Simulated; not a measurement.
# Pb4Mg4Ba2, PBEsol: a self-consistent calculation at fixed positions

Program: an electronic-structure code (development build), plane waves with its own PAW datasets. The cell is disordered. It was generated, and needn't be a real material.

## Input

Lengths are in Å, energies in eV and positions fractional. Keys for the starting density, mixing and convergence are left out.

```yaml
crystal:
  lattice:
    - [6.169472, 1.174979, -0.118549]
    - [0.71753, 7.13407, 0.987328]
    - [0.083505, 0.235816, 7.917799]
  atoms:
    - { symbol: Pb, position: [0.463163, 0.766971, 0.492774] }
    - { symbol: Pb, position: [0.893927, 0.175226, 0.328003] }
    - { symbol: Mg, position: [0.38493, 0.286026, 0.457966] }
    - { symbol: Mg, position: [0.467778, 0.495032, 0.114904] }
    - { symbol: Mg, position: [0.687014, 0.97207, 0.722982] }
    - { symbol: Mg, position: [0.037111, 0.19368, 0.691842] }
    - { symbol: Ba, position: [0.361899, 0.052912, 0.077367] }
    - { symbol: Ba, position: [0.948392, 0.692291, 0.263591] }
    - { symbol: Pb, position: [0.180436, 0.753374, 0.806329] }
    - { symbol: Pb, position: [0.839365, 0.525891, 0.883284] }
kpoints:
  mp_grid: { grid: [3, 3, 3], shift: [0.0, 0.5, 0.0] }
magnetization:
  spin_polarized: false
scf:
  occupations: { method: fermi_dirac }
  lower_state_search: "off"
hamiltonian:
  pseudopotentials: { kind: paw }
  xc: pbesol
basis:
  ecutwfc: 420
```

## Result

- Free energy: -66393.5636 eV per cell, -6639.3564 eV per atom (its zero depends on the PAW datasets)
- Energy extrapolated to zero smearing: -66393.4699 eV per cell
- Valence electrons: 116
- k-points at the start of the run: 14
- Spin: not polarised

Electrons near each atom are the smooth valence density's integral over a sphere (radii in Å: Pb 1.40, Mg 1.40, Ba 1.40). The spheres may overlap, only waves up to 11 Å⁻¹ are summed, and the values aren't ionic charges.

| Atom | Electrons |
|---|---|
| Pb 1 | 12.01 |
| Pb 2 | 12.03 |
| Mg 3 | 8.79 |
| Mg 4 | 8.85 |
| Mg 5 | 8.82 |
| Mg 6 | 8.83 |
| Ba 7 | 7.37 |
| Ba 8 | 7.37 |
| Pb 9 | 12.08 |
| Pb 10 | 12.05 |

Long-wave Fourier components of the smooth valence density, as its integral over the cell times exp(-iG·r), in electrons:

| h k l | d, Å | Re | Im |
|---|---|---|---|
| 0 0 1 | 7.800 | -5.13 | 5.78 |
| 0 1 0 | 6.843 | 0.58 | 4.02 |
| 1 0 0 | 6.024 | 1.13 | -0.90 |
| 0 1 1 | 5.657 | -24.6 | 12.0 |
| 1 1 0 | 5.334 | 5.11 | -9.73 |
| 1 0 -1 | 4.893 | 5.69 | -6.84 |
| 0 1 -1 | 4.750 | -2.09 | 1.66 |
| 1 0 1 | 4.651 | 5.72 | 10.5 |
| 1 1 1 | 4.599 | 2.57 | -4.62 |
| 1 1 -1 | 4.229 | -4.92 | 6.92 |
| 1 -1 0 | 3.994 | -2.52 | 6.49 |
| 0 0 2 | 3.900 | -9.79 | 9.30 |
| 1 -1 -1 | 3.770 | -1.99 | -10.6 |
| 0 1 2 | 3.676 | -14.1 | -7.34 |

This state isn't known to be the ground state.
